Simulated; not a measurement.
# CuAgK2F6, PBE: a self-consistent calculation at fixed positions

Program: an electronic-structure code (development build), plane waves with its own PAW datasets. The cell is a known structure type with other elements put in, at an estimated volume. It was generated, and needn't be a real material.

## Input

Lengths are in Å, energies in eV and positions fractional. Keys for the starting density, mixing and convergence are left out.

```yaml
crystal:
  lattice:
    - [0.0, 4.18409721, 4.18409721]
    - [4.18409721, 0.0, 4.18409721]
    - [4.18409721, 4.18409721, 0.0]
  atoms:
    - { symbol: Cu, position: [0.0, 0.0, 0.0], spin: 2.0 }
    - { symbol: Ag, position: [0.5, 0.5, 0.5] }
    - { symbol: K, position: [0.25, 0.25, 0.25] }
    - { symbol: K, position: [0.75, 0.75, 0.75] }
    - { symbol: F, position: [0.778435213, 0.221564787, 0.221564787] }
    - { symbol: F, position: [0.221564787, 0.778435213, 0.778435213] }
    - { symbol: F, position: [0.221564787, 0.778435213, 0.221564787] }
    - { symbol: F, position: [0.778435213, 0.221564787, 0.778435213] }
    - { symbol: F, position: [0.221564787, 0.221564787, 0.778435213] }
    - { symbol: F, position: [0.778435213, 0.778435213, 0.221564787] }
kpoints:
  mp_grid: { grid: [4, 4, 4], shift: [0.0, 0.0, 0.0] }
magnetization:
  spin_polarized: true
scf:
  occupations: { method: fermi_dirac, width: 0.0738 }
hamiltonian:
  pseudopotentials: { kind: paw }
  xc: pbe
basis:
  ecutwfc: 420
```

## Result

- Free energy: -22144.1514 eV per cell, -2214.4151 eV per atom (its zero depends on the PAW datasets)
- Energy extrapolated to zero smearing: -22144.1330 eV per cell
- Valence electrons: 98
- k-points at the start of the run: 8
- Spin: collinear
- Total spin moment of the cell: about 1.7 μB

Electrons near each atom are the smooth valence density's integral over a sphere (radii in Å: Cu 1.40, Ag 1.40, K 1.40, F 0.96). The spheres may overlap, only waves up to 11 Å⁻¹ are summed, and the values aren't ionic charges. The spin moments are the program's own, from other spheres that don't overlap.

| Atom | Electrons | Spin moment, μB |
|---|---|---|
| Cu 1 | 20.11 | 0.94 |
| Ag 2 | 17.84 | 0.13 |
| K 3 | 7.78 | 0.00 |
| K 4 | 7.78 | 0.00 |
| F 5 | 6.71 | 0.09 |
| F 6 | 6.71 | 0.09 |
| F 7 | 6.71 | 0.09 |
| F 8 | 6.71 | 0.09 |
| F 9 | 6.71 | 0.09 |
| F 10 | 6.71 | 0.09 |

Long-wave Fourier components of the smooth valence density, as its integral over the cell times exp(-iG·r), in electrons:

| h k l | d, Å | Re | Im |
|---|---|---|---|
| 0 0 1 | 4.831 | 7.62 | 0.00 |
| 0 1 0 | 4.831 | 7.62 | 0.00 |
| 1 0 0 | 4.831 | 7.62 | 0.00 |
| 1 1 1 | 4.831 | 7.62 | 0.00 |
| 0 1 1 | 4.184 | 31.6 | 0.00 |
| 1 0 1 | 4.184 | 31.6 | 0.00 |
| 1 1 0 | 4.184 | 31.6 | 0.00 |
| 0 1 -1 | 2.959 | 27.1 | 0.00 |
| 1 0 -1 | 2.959 | 27.1 | 0.00 |
| 1 1 2 | 2.959 | 27.1 | 0.00 |
| 1 2 1 | 2.959 | 27.1 | 0.00 |
| 1 -1 0 | 2.959 | 27.1 | 0.00 |
| 2 1 1 | 2.959 | 27.1 | 0.00 |
| 0 1 2 | 2.523 | 0.57 | 0.00 |

This state isn't known to be the ground state.
